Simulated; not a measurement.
# O4Zr2, HSE06: a self-consistent calculation at fixed positions

Program: an electronic-structure code (development build), plane waves with its own PAW datasets. The cell is strained, with displaced atoms. It was generated, and needn't be a real material.

## Input

Lengths are in Å, energies in eV and positions fractional. Keys for the starting density, mixing and convergence are left out.

```yaml
crystal:
  lattice:
    - [3.55966855, -0.0031829, -0.00903373]
    - [-0.0031829, 3.55221694, 0.00271935]
    - [-0.01303341, 0.00392334, 5.12949153]
  atoms:
    - { symbol: O, position: [0.00111872, 0.49693528, 0.04975648] }
    - { symbol: O, position: [0.99809658, 0.50466146, 0.54978106] }
    - { symbol: O, position: [0.49954792, 0.99889108, 0.45066202] }
    - { symbol: O, position: [0.50008257, 0.99861565, 0.94829072] }
    - { symbol: Zr, position: [0.00735307, 0.00048994, 0.00035186] }
    - { symbol: Zr, position: [0.49985839, 0.50028107, 0.50049727] }
kpoints:
  mp_grid: { grid: [3, 3, 2], shift: [0, 0, 0] }
magnetization:
  spin_polarized: false
scf:
  occupations: { method: gaussian, width: 0.1864 }
hamiltonian:
  pseudopotentials: { kind: paw }
  xc: hse06
basis:
  ecutwfc: 420
```

## Result

The hybrid ran on the mesh above. Its free energy and density were then corrected to a 5×5×4 mesh, by adding the change that a PBE run showed between the two meshes.

- Free energy: -10641.7191 eV per cell, -1773.6199 eV per atom (its zero depends on the PAW datasets)
- Valence electrons: 48
- k-points at the start of the run: 10
- Spin: not polarised

Electrons near each atom are the smooth valence density's integral over a sphere (radii in Å: O 0.95, Zr 1.40). The spheres may overlap, only waves up to 11 Å⁻¹ are summed, and the values aren't ionic charges.

| Atom | Electrons |
|---|---|
| O 1 | 6.10 |
| O 2 | 6.09 |
| O 3 | 6.10 |
| O 4 | 6.09 |
| Zr 5 | 12.10 |
| Zr 6 | 12.11 |

Long-wave Fourier components of the smooth valence density, as its integral over the cell times exp(-iG·r), in electrons:

| h k l | d, Å | Re | Im |
|---|---|---|---|
| 0 0 1 | 5.129 | -0.03 | 0.09 |
| 1 0 0 | 3.560 | -0.01 | -0.32 |
| 0 1 0 | 3.552 | 0.00 | 0.12 |
| 1 0 -1 | 2.931 | 11.6 | -0.24 |
| 0 1 1 | 2.922 | 11.4 | -0.20 |
| 0 1 -1 | 2.918 | 11.5 | -0.26 |
| 1 0 1 | 2.917 | 11.5 | -0.42 |
| 0 0 2 | 2.565 | 23.6 | 0.01 |
| 1 -1 0 | 2.517 | -6.81 | -0.20 |
| 1 1 0 | 2.512 | -6.81 | -0.29 |
| 1 -1 -1 | 2.264 | -0.06 | 0.11 |
| 1 1 -1 | 2.258 | 0.05 | -0.25 |
| 1 -1 1 | 2.255 | 0.08 | 0.02 |
| 1 1 1 | 2.254 | -0.02 | -0.34 |

This state isn't known to be the ground state.
